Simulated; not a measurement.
# ReBr6K2, r2SCAN: a self-consistent calculation at fixed positions

Program: an electronic-structure code (development build), plane waves with its own PAW datasets. The cell is a known structure type with other elements put in, at an estimated volume. It was generated, and needn't be a real material.

## Input

Lengths are in Å, energies in eV and positions fractional. Keys for the starting density, mixing and convergence are left out.

```yaml
crystal:
  lattice:
    - [3.571206, 6.185507, 0.0]
    - [-3.571206, 6.185507, 0.0]
    - [0.0, 0.0, 5.565547]
  atoms:
    - { symbol: Re, position: [0.0, 0.0, 0.0] }
    - { symbol: Br, position: [0.3254, 0.8373, 0.2299] }
    - { symbol: Br, position: [0.8373, 0.3254, 0.2299] }
    - { symbol: Br, position: [0.8373, 0.8373, 0.2299] }
    - { symbol: Br, position: [0.1627, 0.1627, 0.7701] }
    - { symbol: Br, position: [0.1627, 0.6746, 0.7701] }
    - { symbol: Br, position: [0.6746, 0.1627, 0.7701] }
    - { symbol: K, position: [0.3333, 0.3334, 0.2955] }
    - { symbol: K, position: [0.6667, 0.6666, 0.7045] }
kpoints:
  mp_grid: { grid: [3, 3, 3], shift: [0.0, 0.0, 0.5] }
magnetization:
  spin_polarized: false
scf:
  occupations: { method: cold, width: 0.0914 }
  lower_state_search: "off"
hamiltonian:
  pseudopotentials: { kind: paw }
  xc: r2scan
basis:
  ecutwfc: 500
```

## Result

- Free energy: -30731.1724 eV per cell, -3414.5747 eV per atom (its zero depends on the PAW datasets)
- Energy extrapolated to zero smearing: -30731.1681 eV per cell
- Valence electrons: 75
- k-points at the start of the run: 10
- Spin: not polarised

Electrons near each atom are the smooth valence density's integral over a sphere (radii in Å: Re 1.40, Br 1.40, K 1.40). The spheres may overlap, only waves up to 11 Å⁻¹ are summed, and the values aren't ionic charges.

| Atom | Electrons |
|---|---|
| Re 1 | 13.98 |
| Br 2 | 6.25 |
| Br 3 | 6.25 |
| Br 4 | 6.25 |
| Br 5 | 6.25 |
| Br 6 | 6.25 |
| Br 7 | 6.25 |
| K 8 | 7.80 |
| K 9 | 7.80 |

Long-wave Fourier components of the smooth valence density, as the integral over the cell of the density times exp(-iG·r), in electrons:

| h k l | d, Å | Re | Im |
|---|---|---|---|
| 0 1 0 | 6.186 | 11.9 | 0.00 |
| 1 0 0 | 6.186 | 12.0 | 0.00 |
| 1 1 0 | 6.186 | 12.0 | 0.00 |
| 0 0 1 | 5.566 | 12.3 | 0.00 |
| 0 1 1 | 4.137 | 9.61 | 0.00 |
| 0 1 -1 | 4.137 | 16.2 | 0.00 |
| 1 0 1 | 4.137 | 9.61 | 0.00 |
| 1 0 -1 | 4.137 | 16.2 | 0.00 |
| 1 1 1 | 4.137 | 16.2 | 0.00 |
| 1 1 -1 | 4.137 | 9.61 | 0.00 |
| 1 -1 0 | 3.571 | 13.5 | 0.00 |
| 1 2 0 | 3.571 | 13.5 | 0.00 |
| 2 1 0 | 3.571 | 13.5 | 0.00 |
| 0 2 0 | 3.093 | -5.76 | 0.00 |

This state isn't known to be the ground state.
